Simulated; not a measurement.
# Sn3Co3Gd3, PBE: a self-consistent calculation at fixed positions

Program: an electronic-structure code (development build), plane waves with its own PAW datasets. The cell is a known structure type with other elements put in, then strained and with its atoms displaced. It was generated, and needn't be a real material.

## Input

Lengths are in Å, energies in eV and positions fractional. Keys for the starting density, mixing and convergence are left out.

```yaml
crystal:
  lattice:
    - [7.631961, -0.018012, 0.016986]
    - [-3.831579, 6.651247, -0.01256]
    - [0.008392, -0.00232, 3.788923]
  atoms:
    - { symbol: Sn, position: [0.221997, 0.021118, 0.492719] }
    - { symbol: Sn, position: [0.728862, 0.715575, 0.512251] }
    - { symbol: Sn, position: [0.005227, 0.285582, 0.46713] }
    - { symbol: Co, position: [0.713923, 0.361798, 0.519632] }
    - { symbol: Co, position: [0.31658, 0.679179, 0.504016] }
    - { symbol: Gd, position: [0.57362, 0.960483, 0.013129] }
    - { symbol: Gd, position: [0.34147, 0.344084, 0.068492] }
    - { symbol: Gd, position: [0.943749, 0.524718, 0.006143] }
    - { symbol: Co, position: [0.00627, 0.987897, 0.024052] }
kpoints:
  mp_grid: { grid: [3, 3, 5], shift: [0.0, 0.5, 0.0] }
magnetization:
  spin_polarized: false
scf:
  occupations: { method: fermi_dirac }
  lower_state_search: "off"
hamiltonian:
  pseudopotentials: { kind: paw }
  xc: pbe
basis:
  ecutwfc: 420
```

## Result

- Free energy: -61427.5405 eV per cell, -6825.2823 eV per atom (its zero depends on the PAW datasets)
- Energy extrapolated to zero smearing: -61426.3087 eV per cell
- Valence electrons: 147
- k-points at the start of the run: 23
- Spin: not polarised

Electrons near each atom are the smooth valence density's integral over a sphere (radii in Å: Sn 1.40, Co 1.39, Gd 1.40). The spheres may overlap, only waves up to 11 Å⁻¹ are summed, and the values aren't ionic charges.

| Atom | Electrons |
|---|---|
| Sn 1 | 12.53 |
| Sn 2 | 12.29 |
| Sn 3 | 12.52 |
| Co 4 | 16.78 |
| Co 5 | 16.40 |
| Gd 6 | 15.85 |
| Gd 7 | 16.06 |
| Gd 8 | 16.18 |
| Co 9 | 16.80 |

Long-wave Fourier components of the smooth valence density, as its integral over the cell times exp(-iG·r), in electrons:

| h k l | d, Å | Re | Im |
|---|---|---|---|
| 0 1 0 | 6.642 | -3.57 | -4.97 |
| 1 -1 0 | 6.631 | -0.37 | -0.29 |
| 1 0 0 | 6.604 | 10.8 | -0.76 |
| 1 -2 0 | 3.838 | 29.4 | 8.10 |
| 1 1 0 | 3.822 | -0.36 | -16.6 |
| 2 -1 0 | 3.816 | 19.5 | -20.9 |
| 0 0 1 | 3.789 | -6.70 | -8.54 |
| 0 2 0 | 3.321 | 11.7 | 15.2 |
| 2 -2 0 | 3.316 | 19.5 | -14.5 |
| 2 0 0 | 3.302 | -4.86 | 5.74 |
| 1 -1 1 | 3.296 | 14.3 | -4.31 |
| 0 1 -1 | 3.293 | 21.4 | -2.79 |
| 1 0 1 | 3.291 | 1.45 | -2.24 |
| 0 1 1 | 3.289 | 11.3 | -5.13 |

This state isn't known to be the ground state.
